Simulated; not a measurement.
# Ge10Er4, r2SCAN: a self-consistent calculation at fixed positions

Program: an electronic-structure code (development build), plane waves with its own PAW datasets. The cell is a known structure type with other elements put in, at an estimated volume. It was generated, and needn't be a real material.

## Input

Lengths are in Å, energies in eV and positions fractional. Keys for the starting density, mixing and convergence are left out.

```yaml
crystal:
  lattice:
    - [9.516938, 0.0, 0.0]
    - [0.0, 9.516938, 0.0]
    - [0.0, 0.0, 2.851894]
  atoms:
    - { symbol: Ge, position: [0.0, 0.5, 0.0] }
    - { symbol: Ge, position: [0.5, 0.0, 0.0] }
    - { symbol: Er, position: [0.17917, 0.67917, 0.5] }
    - { symbol: Er, position: [0.32083, 0.17917, 0.5] }
    - { symbol: Er, position: [0.82083, 0.32083, 0.5] }
    - { symbol: Er, position: [0.67917, 0.82083, 0.5] }
    - { symbol: Ge, position: [0.06336, 0.20674, 0.0] }
    - { symbol: Ge, position: [0.79326, 0.06336, 0.0] }
    - { symbol: Ge, position: [0.93664, 0.79326, 0.0] }
    - { symbol: Ge, position: [0.20674, 0.93664, 0.0] }
    - { symbol: Ge, position: [0.56336, 0.29326, 0.0] }
    - { symbol: Ge, position: [0.29326, 0.43664, 0.0] }
    - { symbol: Ge, position: [0.43664, 0.70674, 0.0] }
    - { symbol: Ge, position: [0.70674, 0.56336, 0.0] }
kpoints:
  mp_grid: { grid: [2, 2, 6], shift: [0.5, 0.5, 0.5] }
magnetization:
  spin_polarized: false
scf:
  occupations: { method: fermi_dirac }
hamiltonian:
  pseudopotentials: { kind: paw }
  xc: r2scan
basis:
  ecutwfc: 500
```

## Result

- Free energy: -91418.4753 eV per cell, -6529.8911 eV per atom (its zero depends on the PAW datasets)
- Energy extrapolated to zero smearing: -91417.8576 eV per cell
- Valence electrons: 228
- k-points at the start of the run: 12 (the crystal's symmetry wasn't imposed)
- Spin: not polarised

Electrons near each atom are the smooth valence density's integral over a sphere (radii in Å: Ge 1.40, Er 1.40). The spheres may overlap, only waves up to 11 Å⁻¹ are summed, and the values aren't ionic charges.

| Atom | Electrons |
|---|---|
| Ge 1 | 12.94 |
| Ge 2 | 12.94 |
| Er 3 | 20.39 |
| Er 4 | 20.39 |
| Er 5 | 20.39 |
| Er 6 | 20.39 |
| Ge 7 | 12.91 |
| Ge 8 | 12.91 |
| Ge 9 | 12.91 |
| Ge 10 | 12.91 |
| Ge 11 | 12.91 |
| Ge 12 | 12.91 |
| Ge 13 | 12.91 |
| Ge 14 | 12.91 |

Long-wave Fourier components of the smooth valence density, as its integral over the cell times exp(-iG·r), in electrons:

| h k l | d, Å | Re | Im |
|---|---|---|---|
| 1 1 0 | 6.729 | -15.1 | 0.01 |
| 1 -1 0 | 6.729 | -15.1 | 0.01 |
| 0 2 0 | 4.758 | -29.6 | 0.00 |
| 2 0 0 | 4.758 | -29.6 | 0.01 |
| 1 2 0 | 4.256 | -26.8 | 0.00 |
| 1 -2 0 | 4.256 | 26.8 | 0.00 |
| 2 1 0 | 4.256 | 26.8 | 0.01 |
| 2 -1 0 | 4.256 | -26.8 | -0.01 |
| 2 2 0 | 3.365 | -3.95 | 0.00 |
| 2 -2 0 | 3.365 | -3.95 | 0.00 |
| 1 3 0 | 3.010 | -17.3 | 0.00 |
| 1 -3 0 | 3.010 | -17.3 | 0.00 |
| 3 1 0 | 3.010 | -17.3 | 0.00 |
| 3 -1 0 | 3.010 | -17.3 | 0.00 |

This state isn't known to be the ground state.
